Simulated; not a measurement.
# Se8Sr4Ge2S, PBE: a self-consistent calculation at fixed positions

Program: an electronic-structure code (development build), plane waves with its own PAW datasets. The cell is a crystal's, with a point defect. It was generated, and needn't be a real material.

## Input

Lengths are in Å, energies in eV and positions fractional. Keys for the starting density, mixing and convergence are left out.

```yaml
crystal:
  lattice:
    - [-10.270659, 0.120931, 0.14965]
    - [0.008067, -5.197942, 3.649428]
    - [-0.11591, 5.2463, 3.718222]
  atoms:
    - { symbol: Se, position: [0.43547, 0.140558, 0.581859] }
    - { symbol: Se, position: [0.560382, 0.570116, 0.121531] }
    - { symbol: Se, position: [0.060444, 0.148271, 0.567667] }
    - { symbol: Se, position: [0.949864, 0.578518, 0.130448] }
    - { symbol: Sr, position: [0.7476, 0.339826, 0.728509] }
    - { symbol: Sr, position: [0.246179, 0.72877, 0.363091] }
    - { symbol: Se, position: [0.749002, 0.832713, 0.715837] }
    - { symbol: Se, position: [0.245512, 0.694394, 0.831767] }
    - { symbol: Ge, position: [0.74416, 0.757402, 0.296857] }
    - { symbol: Ge, position: [0.255717, 0.317723, 0.768437] }
    - { symbol: Se, position: [0.760773, 0.114983, 0.26573] }
    - { symbol: Se, position: [0.253933, 0.25243, 0.119366] }
    - { symbol: Sr, position: [0.005446, 0.990941, 0.998698] }
    - { symbol: Sr, position: [0.501259, 0.998862, 0.994544] }
    - { symbol: S, position: [0.560002, 0.552361, 0.478237] }
kpoints:
  mp_grid: { grid: [2, 3, 3], shift: [0.0, 0.0, 0.0] }
magnetization:
  spin_polarized: false
scf:
  occupations: { method: fermi_dirac }
  lower_state_search: "off"
hamiltonian:
  pseudopotentials: { kind: paw }
  xc: pbe
basis:
  ecutwfc: 420
```

## Result

- Free energy: -67436.5356 eV per cell, -4495.7690 eV per atom (its zero depends on the PAW datasets)
- Energy extrapolated to zero smearing: -67436.4722 eV per cell
- Valence electrons: 202
- k-points at the start of the run: 10
- Spin: not polarised

Electrons near each atom are the smooth valence density's integral over a sphere (radii in Å: Se 1.40, Sr 1.40, Ge 1.40, S 1.32). The spheres may overlap, only waves up to 11 Å⁻¹ are summed, and the values aren't ionic charges.

| Atom | Electrons |
|---|---|
| Se 1 | 15.12 |
| Se 2 | 15.12 |
| Se 3 | 15.00 |
| Se 4 | 15.02 |
| Sr 5 | 8.05 |
| Sr 6 | 8.01 |
| Se 7 | 15.02 |
| Se 8 | 15.16 |
| Ge 9 | 13.06 |
| Ge 10 | 13.22 |
| Se 11 | 15.16 |
| Se 12 | 15.14 |
| Sr 13 | 8.06 |
| Sr 14 | 8.05 |
| S 15 | 5.25 |

Long-wave Fourier components of the smooth valence density, as its integral over the cell times exp(-iG·r), in electrons:

| h k l | d, Å | Re | Im |
|---|---|---|---|
| 1 0 0 | 10.265 | -4.52 | 0.45 |
| 0 0 1 | 6.054 | 10.0 | -2.97 |
| 0 1 0 | 5.983 | 6.15 | -3.41 |
| 1 0 1 | 5.302 | 28.7 | -10.4 |
| 0 1 -1 | 5.221 | -29.3 | 3.18 |
| 1 1 0 | 5.192 | -22.1 | 7.65 |
| 1 -1 0 | 5.146 | 30.7 | 8.58 |
| 2 0 0 | 5.133 | -34.9 | -3.42 |
| 1 0 -1 | 5.132 | -22.0 | -6.07 |
| 1 -1 1 | 4.698 | -5.30 | -3.87 |
| 1 1 -1 | 4.610 | 1.02 | 5.97 |
| 2 0 1 | 3.989 | 1.54 | -8.51 |
| 2 1 0 | 3.915 | 5.24 | -2.87 |
| 2 -1 0 | 3.876 | -5.20 | 12.6 |

This state isn't known to be the ground state.
